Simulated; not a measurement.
# Ru2In4Se8, a composed functional: a self-consistent calculation at fixed positions

Program: an electronic-structure code (development build), plane waves with its own PAW datasets. The cell is a known structure type with other elements put in, then strained and with its atoms displaced. It was generated, and needn't be a real material.

## Input

Lengths are in Å, energies in eV and positions fractional. Keys for the starting density, mixing and convergence are left out.

```yaml
crystal:
  lattice:
    - [0.01846, 5.422214, 5.37799]
    - [5.271048, 0.066175, 5.330275]
    - [5.453024, 5.556474, -0.115801]
  atoms:
    - { symbol: Ru, position: [0.008103, 0.98673, 0.007767] }
    - { symbol: Ru, position: [0.230888, 0.263434, 0.251814] }
    - { symbol: In, position: [0.622645, 0.600265, 0.646224] }
    - { symbol: In, position: [0.151759, 0.611297, 0.606222] }
    - { symbol: In, position: [0.627381, 0.635353, 0.130073] }
    - { symbol: In, position: [0.629352, 0.127791, 0.621562] }
    - { symbol: Se, position: [0.383786, 0.37551, 0.372999] }
    - { symbol: Se, position: [0.415486, 0.875654, 0.860106] }
    - { symbol: Se, position: [0.38071, 0.396864, 0.837914] }
    - { symbol: Se, position: [0.876238, 0.422155, 0.843732] }
    - { symbol: Se, position: [0.836811, 0.403783, 0.381045] }
    - { symbol: Se, position: [0.875542, 0.864563, 0.867042] }
    - { symbol: Se, position: [0.404755, 0.83326, 0.377298] }
    - { symbol: Se, position: [0.857146, 0.889527, 0.3843] }
kpoints:
  mp_grid: { grid: [3, 3, 3], shift: [0.5, 0.0, 0.0] }
magnetization:
  spin_polarized: false
scf:
  occupations: { method: fermi_dirac }
  lower_state_search: "off"
hamiltonian:
  pseudopotentials: { kind: paw }
  xc:
    exchange: { pbe: { weight: 1.0, kappa: 0.629, mu: 0.2268 } }
    correlation: pbe
basis:
  ecutwfc: 420
```

## Result

- Free energy: -77910.4637 eV per cell, -5565.0331 eV per atom (its zero depends on the PAW datasets)
- Energy extrapolated to zero smearing: -77910.2895 eV per cell
- Valence electrons: 212
- k-points at the start of the run: 14
- Spin: not polarised

Electrons near each atom are the smooth valence density's integral over a sphere (radii in Å: Ru 1.40, In 1.40, Se 1.40). The spheres may overlap, only waves up to 11 Å⁻¹ are summed, and the values aren't ionic charges.

| Atom | Electrons |
|---|---|
| Ru 1 | 14.94 |
| Ru 2 | 14.93 |
| In 3 | 11.79 |
| In 4 | 11.74 |
| In 5 | 11.76 |
| In 6 | 11.73 |
| Se 7 | 15.22 |
| Se 8 | 15.18 |
| Se 9 | 15.27 |
| Se 10 | 15.16 |
| Se 11 | 15.30 |
| Se 12 | 15.15 |
| Se 13 | 15.23 |
| Se 14 | 15.15 |

Long-wave Fourier components of the smooth valence density, as its integral over the cell times exp(-iG·r), in electrons:

| h k l | d, Å | Re | Im |
|---|---|---|---|
| 0 0 1 | 6.410 | -9.43 | 6.91 |
| 1 1 1 | 6.229 | -9.32 | -6.88 |
| 1 0 0 | 6.202 | -9.85 | 9.06 |
| 0 1 0 | 6.127 | -12.5 | 10.1 |
| 1 0 1 | 5.453 | 3.90 | -2.55 |
| 1 1 0 | 5.410 | -1.51 | 1.05 |
| 0 1 1 | 5.348 | 4.74 | 2.16 |
| 1 1 2 | 3.891 | 23.9 | -0.51 |
| 0 1 -1 | 3.863 | 25.3 | 8.07 |
| 1 0 -1 | 3.862 | 24.7 | 0.68 |
| 2 1 1 | 3.818 | 24.3 | 0.00 |
| 1 -1 0 | 3.750 | 25.4 | 4.45 |
| 1 2 1 | 3.748 | 24.0 | -8.97 |
| 1 0 2 | 3.334 | 18.5 | 14.0 |

This state isn't known to be the ground state.
